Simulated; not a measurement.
# CoBr2, r2SCAN: a self-consistent calculation at fixed positions

Program: an electronic-structure code (development build), plane waves with its own PAW datasets. The cell is a known structure type with other elements put in, then strained and with its atoms displaced. It was generated, and needn't be a real material.

## Input

Lengths are in Å, energies in eV and positions fractional. Keys for the starting density, mixing and convergence are left out.

```yaml
crystal:
  lattice:
    - [3.745252, 0.005849, -0.012199]
    - [-1.86756, 3.244564, 0.030934]
    - [-1.890968, 1.126659, 6.083089]
  atoms:
    - { symbol: Co, position: [0.979633, 0.992972, 0.00697] }
    - { symbol: Br, position: [0.237276, 0.734973, 0.780715] }
    - { symbol: Br, position: [0.740032, 0.21035, 0.254765] }
kpoints:
  mp_grid: { grid: [6, 6, 3], shift: [0.5, 0.0, 0.5] }
magnetization:
  spin_polarized: false
scf:
  occupations: { method: fermi_dirac }
  lower_state_search: "off"
hamiltonian:
  pseudopotentials: { kind: paw }
  xc: r2scan
basis:
  ecutwfc: 500
```

## Result

- Free energy: -10717.8164 eV per cell, -3572.6055 eV per atom (its zero depends on the PAW datasets)
- Energy extrapolated to zero smearing: -10717.7280 eV per cell
- Valence electrons: 31
- k-points at the start of the run: 54
- Spin: not polarised

Electrons near each atom are the smooth valence density's integral over a sphere (radii in Å: Co 1.39, Br 1.40). The spheres may overlap, only waves up to 11 Å⁻¹ are summed, and the values aren't ionic charges.

| Atom | Electrons |
|---|---|
| Co 1 | 16.23 |
| Br 2 | 6.11 |
| Br 3 | 6.07 |

Long-wave Fourier components of the smooth valence density, as the integral over the cell of the density times exp(-iG·r), in electrons:

| h k l | d, Å | Re | Im |
|---|---|---|---|
| 0 0 1 | 6.068 | 16.4 | -0.80 |
| 1 0 0 | 3.199 | 12.9 | 1.65 |
| 1 -1 -1 | 3.197 | 11.7 | 1.63 |
| 0 1 0 | 3.188 | 13.4 | 0.65 |
| 0 1 1 | 3.073 | 6.84 | -0.36 |
| 1 0 -1 | 3.058 | 6.71 | 1.10 |
| 1 -1 0 | 3.039 | 6.79 | 1.66 |
| 0 0 2 | 3.034 | 7.03 | 0.16 |
| 1 -1 -2 | 2.656 | 15.8 | 2.52 |
| 1 0 1 | 2.647 | 16.0 | 0.83 |
| 0 1 -1 | 2.624 | 15.6 | 2.17 |
| 0 1 2 | 2.442 | 10.3 | -0.44 |
| 1 0 -2 | 2.422 | 10.2 | 2.19 |
| 1 -1 1 | 2.404 | 11.0 | 0.47 |

This state isn't known to be the ground state. Spin polarisation was switched off, and a magnetic state may lie much lower.
